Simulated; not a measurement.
# Si2UOs2, PBE: a self-consistent calculation at fixed positions

Program: an electronic-structure code (development build), plane waves with its own PAW datasets. The cell matches entry 1537976 of the Crystallography Open Database, at 1.041 times its volume per atom.

## Input

Lengths are in Å, energies in eV and positions fractional. Keys for the starting density, mixing and convergence are left out.

```yaml
crystal:
  lattice:
    - [0.0, 4.177068, 0.0]
    - [4.177068, 0.0, 0.0]
    - [2.088534, 2.088534, -4.889361]
  atoms:
    - { symbol: Si, position: [0.375, 0.375, 0.25] }
    - { symbol: Si, position: [0.625, 0.625, 0.75] }
    - { symbol: U, position: [0.0, 0.0, 0.0] }
    - { symbol: Os, position: [0.75, 0.25, 0.5] }
    - { symbol: Os, position: [0.25, 0.75, 0.5] }
kpoints:
  mp_grid: { grid: [5, 5, 4], shift: [0.0, 0.0, 0.5] }
magnetization:
  spin_polarized: false
scf:
  occupations: { method: fermi_dirac }
  lower_state_search: "off"
hamiltonian:
  pseudopotentials: { kind: paw }
  xc: pbe
basis:
  ecutwfc: 420
```

## Result

- Free energy: -38133.7645 eV per cell, -7626.7529 eV per atom (its zero depends on the PAW datasets)
- Energy extrapolated to zero smearing: -38133.6643 eV per cell
- Valence electrons: 54
- k-points at the start of the run: 30
- Spin: not polarised

Electrons near each atom are the smooth valence density's integral over a sphere (radii in Å: Si 1.40, U 1.40, Os 1.40). The spheres may overlap, only waves up to 11 Å⁻¹ are summed, and the values aren't ionic charges.

| Atom | Electrons |
|---|---|
| Si 1 | 4.06 |
| Si 2 | 4.06 |
| U 3 | 10.78 |
| Os 4 | 15.09 |
| Os 5 | 15.09 |

Long-wave Fourier components of the smooth valence density, as the integral over the cell of the density times exp(-iG·r), in electrons:

| h k l | d, Å | Re | Im |
|---|---|---|---|
| 0 0 1 | 4.889 | -16.1 | 0.00 |
| 0 1 0 | 3.841 | 5.01 | 0.00 |
| 0 1 1 | 3.841 | 5.01 | 0.00 |
| 1 0 0 | 3.841 | 5.01 | 0.00 |
| 1 0 1 | 3.841 | 5.01 | 0.00 |
| 1 1 1 | 2.954 | -10.6 | 0.00 |
| 1 -1 0 | 2.954 | -10.6 | 0.00 |
| 0 1 2 | 2.570 | 4.90 | 0.00 |
| 0 1 -1 | 2.570 | 4.90 | 0.00 |
| 1 0 2 | 2.570 | 4.90 | 0.00 |
| 1 0 -1 | 2.570 | 4.90 | 0.00 |
| 1 1 0 | 2.528 | 18.6 | 0.00 |
| 1 1 2 | 2.528 | 18.6 | 0.00 |
| 1 -1 1 | 2.528 | 18.6 | 0.00 |

This state isn't known to be the ground state.
